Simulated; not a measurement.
# CoCl2, r2SCAN: a self-consistent calculation at fixed positions

Program: an electronic-structure code (development build), plane waves with its own PAW datasets. The cell matches entry 1011293 of the Crystallography Open Database, at 0.996 times its volume per atom.

## Input

Lengths are in Å, energies in eV and positions fractional. Keys for the starting density, mixing and convergence are left out.

```yaml
crystal:
  lattice:
    - [6.15238601, 0.0, 0.0]
    - [5.13453567, 3.38945532, 0.0]
    - [5.13453567, 1.54190179, 3.01844447]
  atoms:
    - { symbol: Co, position: [0.0, 0.0, 0.0] }
    - { symbol: Cl, position: [0.25, 0.25, 0.25] }
    - { symbol: Cl, position: [0.75, 0.75, 0.75] }
kpoints:
  mp_grid: { grid: [6, 6, 6], shift: [0.0, 0.0, 0.0] }
magnetization:
  spin_polarized: false
scf:
  occupations: { method: fermi_dirac }
  lower_state_search: "off"
hamiltonian:
  pseudopotentials: { kind: paw }
  xc: r2scan
basis:
  ecutwfc: 500
```

## Result

- Free energy: -7299.9153 eV per cell, -2433.3051 eV per atom (its zero depends on the PAW datasets)
- Energy extrapolated to zero smearing: -7299.8208 eV per cell
- Valence electrons: 31
- k-points at the start of the run: 32
- Spin: not polarised

Electrons near each atom are the smooth valence density's integral over a sphere (radii in Å: Co 1.39, Cl 1.28). The spheres may overlap, only waves up to 11 Å⁻¹ are summed, and the values aren't ionic charges.

| Atom | Electrons |
|---|---|
| Co 1 | 16.13 |
| Cl 2 | 6.18 |
| Cl 3 | 6.18 |

Long-wave Fourier components of the smooth valence density, as its integral over the cell times exp(-iG·r), in electrons:

| h k l | d, Å | Re | Im |
|---|---|---|---|
| 1 1 1 | 5.803 | 15.4 | 0.00 |
| 1 0 0 | 3.018 | 12.5 | 0.00 |
| 0 0 1 | 3.018 | 12.5 | 0.00 |
| 0 1 0 | 3.018 | 12.5 | 0.00 |
| 2 2 2 | 2.902 | 5.71 | 0.00 |
| 1 1 0 | 2.891 | 5.70 | 0.00 |
| 0 1 1 | 2.891 | 5.70 | 0.00 |
| 1 0 1 | 2.891 | 5.70 | 0.00 |
| 1 2 1 | 2.506 | 16.4 | 0.00 |
| 2 1 1 | 2.506 | 16.4 | 0.00 |
| 1 1 2 | 2.506 | 16.4 | 0.00 |
| 2 2 1 | 2.301 | 10.6 | 0.00 |
| 1 2 2 | 2.301 | 10.6 | 0.00 |
| 2 1 2 | 2.301 | 10.6 | 0.00 |

This state isn't known to be the ground state.
